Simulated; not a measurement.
# Ni3Al3Tb3, a composed functional: a self-consistent calculation at fixed positions

Program: an electronic-structure code (development build), plane waves with its own PAW datasets. The cell matches entry 1522419 of the Crystallography Open Database, at 1.035 times its volume per atom.

## Input

Lengths are in Å, energies in eV and positions fractional. Keys for the starting density, mixing and convergence are left out.

```yaml
crystal:
  lattice:
    - [6.978752, 0.0, 0.0]
    - [-3.489376, 6.043781, 0.0]
    - [0.0, 0.0, 4.020718]
  atoms:
    - { symbol: Ni, position: [0.0, 0.0, 0.5] }
    - { symbol: Al, position: [0.2458, 0.0, 0.0] }
    - { symbol: Al, position: [0.7542, 0.7542, 0.0] }
    - { symbol: Al, position: [0.0, 0.2458, 0.0] }
    - { symbol: Ni, position: [0.3333, 0.6667, 0.0] }
    - { symbol: Ni, position: [0.6667, 0.3333, 0.0] }
    - { symbol: Tb, position: [0.5489, 0.0, 0.5] }
    - { symbol: Tb, position: [0.4511, 0.4511, 0.5] }
    - { symbol: Tb, position: [0.0, 0.5489, 0.5] }
kpoints:
  mp_grid: { grid: [3, 3, 5], shift: [0.0, 0.0, 0.0] }
magnetization:
  spin_polarized: false
scf:
  occupations: { method: cold, width: 0.2602 }
hamiltonian:
  pseudopotentials: { kind: paw }
  xc: { exchange: r2scan, correlation: pbesol }
basis:
  ecutwfc: 500
```

## Result

- Free energy: -49068.5376 eV per cell, -5452.0597 eV per atom (its zero depends on the PAW datasets)
- Energy extrapolated to zero smearing: -49068.5455 eV per cell
- Valence electrons: 120
- k-points at the start of the run: 23 (the crystal's symmetry wasn't imposed)
- Spin: not polarised

Electrons near each atom are the smooth valence density's integral over a sphere (radii in Å: Ni 1.38, Al 1.40, Tb 1.40). The spheres may overlap, only waves up to 11 Å⁻¹ are summed, and the values aren't ionic charges.

| Atom | Electrons |
|---|---|
| Ni 1 | 17.61 |
| Al 2 | 2.14 |
| Al 3 | 2.13 |
| Al 4 | 2.14 |
| Ni 5 | 17.70 |
| Ni 6 | 17.69 |
| Tb 7 | 16.82 |
| Tb 8 | 16.82 |
| Tb 9 | 16.82 |

Long-wave Fourier components of the smooth valence density, as its integral over the cell times exp(-iG·r), in electrons:

| h k l | d, Å | Re | Im |
|---|---|---|---|
| 0 1 0 | 6.044 | -12.7 | 0.00 |
| 1 0 0 | 6.044 | -12.7 | 0.00 |
| 1 -1 0 | 6.044 | -12.7 | 0.00 |
| 0 0 1 | 4.021 | -22.7 | 0.00 |
| 1 1 0 | 3.489 | 28.9 | 13.4 |
| 1 -2 0 | 3.489 | 28.9 | 13.4 |
| 2 -1 0 | 3.489 | 28.9 | -13.4 |
| 0 1 1 | 3.348 | -16.7 | 0.00 |
| 0 1 -1 | 3.348 | -16.7 | 0.00 |
| 1 0 1 | 3.348 | -16.7 | -0.01 |
| 1 0 -1 | 3.348 | -16.7 | -0.01 |
| 1 -1 1 | 3.348 | -16.7 | 0.00 |
| 1 -1 -1 | 3.348 | -16.7 | 0.00 |
| 0 2 0 | 3.022 | 30.1 | 0.01 |

This state isn't known to be the ground state.
